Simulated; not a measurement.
# Na3Mg2Sn2, PBE: a self-consistent calculation at fixed positions

Program: an electronic-structure code (development build), plane waves with its own PAW datasets. The cell is a crystal's, with a point defect. It was generated, and needn't be a real material.

## Input

Lengths are in Å, energies in eV and positions fractional. Keys for the starting density, mixing and convergence are left out.

```yaml
crystal:
  lattice:
    - [5.034101, -0.011485, -0.003923]
    - [-2.526997, 4.394087, 0.002584]
    - [-0.007844, 0.001437, 10.08317]
  atoms:
    - { symbol: Na, position: [0.308333, 0.640317, 0.559594] }
    - { symbol: Na, position: [0.702052, 0.355071, 0.074994] }
    - { symbol: Na, position: [0.364753, 0.696348, 0.919964] }
    - { symbol: Mg, position: [0.021673, 0.005146, 0.217119] }
    - { symbol: Mg, position: [0.94799, 0.977252, 0.736279] }
    - { symbol: Sn, position: [0.316407, 0.667129, 0.232572] }
    - { symbol: Sn, position: [0.643914, 0.330561, 0.749377] }
kpoints:
  mp_grid: { grid: [4, 4, 2], shift: [0.5, 0.5, 0.0] }
magnetization:
  spin_polarized: false
scf:
  occupations: { method: fermi_dirac, width: 0.0913 }
  lower_state_search: "off"
hamiltonian:
  pseudopotentials: { kind: paw }
  xc: pbe
basis:
  ecutwfc: 420
```

## Result

- Free energy: -20355.7959 eV per cell, -2907.9708 eV per atom (its zero depends on the PAW datasets)
- Energy extrapolated to zero smearing: -20355.7413 eV per cell
- Valence electrons: 75
- k-points at the start of the run: 16
- Spin: not polarised

Electrons near each atom are the smooth valence density's integral over a sphere (radii in Å: Na 1.40, Mg 1.40, Sn 1.40). The spheres may overlap, only waves up to 11 Å⁻¹ are summed, and the values aren't ionic charges.

| Atom | Electrons |
|---|---|
| Na 1 | 8.20 |
| Na 2 | 8.30 |
| Na 3 | 8.29 |
| Mg 4 | 8.85 |
| Mg 5 | 8.86 |
| Sn 6 | 12.27 |
| Sn 7 | 12.26 |

Long-wave Fourier components of the smooth valence density, as its integral over the cell times exp(-iG·r), in electrons:

| h k l | d, Å | Re | Im |
|---|---|---|---|
| 0 0 1 | 10.083 | 9.76 | 3.62 |
| 0 0 2 | 5.042 | -24.2 | -12.5 |
| 0 1 0 | 4.388 | -6.23 | 7.75 |
| 1 -1 0 | 4.375 | -6.07 | 6.30 |
| 1 0 0 | 4.358 | -5.07 | -5.29 |
| 0 1 1 | 4.024 | 6.83 | -4.15 |
| 0 1 -1 | 4.023 | -9.55 | -2.82 |
| 1 -1 -1 | 4.016 | -10.2 | -5.97 |
| 1 -1 1 | 4.012 | 3.76 | -4.10 |
| 1 0 -1 | 4.002 | 9.20 | 11.0 |
| 1 0 1 | 3.999 | -15.5 | 1.56 |
| 0 0 3 | 3.361 | -6.71 | 4.59 |
| 0 1 2 | 3.311 | -16.8 | 4.83 |
| 0 1 -2 | 3.310 | -7.74 | 2.33 |

This state isn't known to be the ground state.
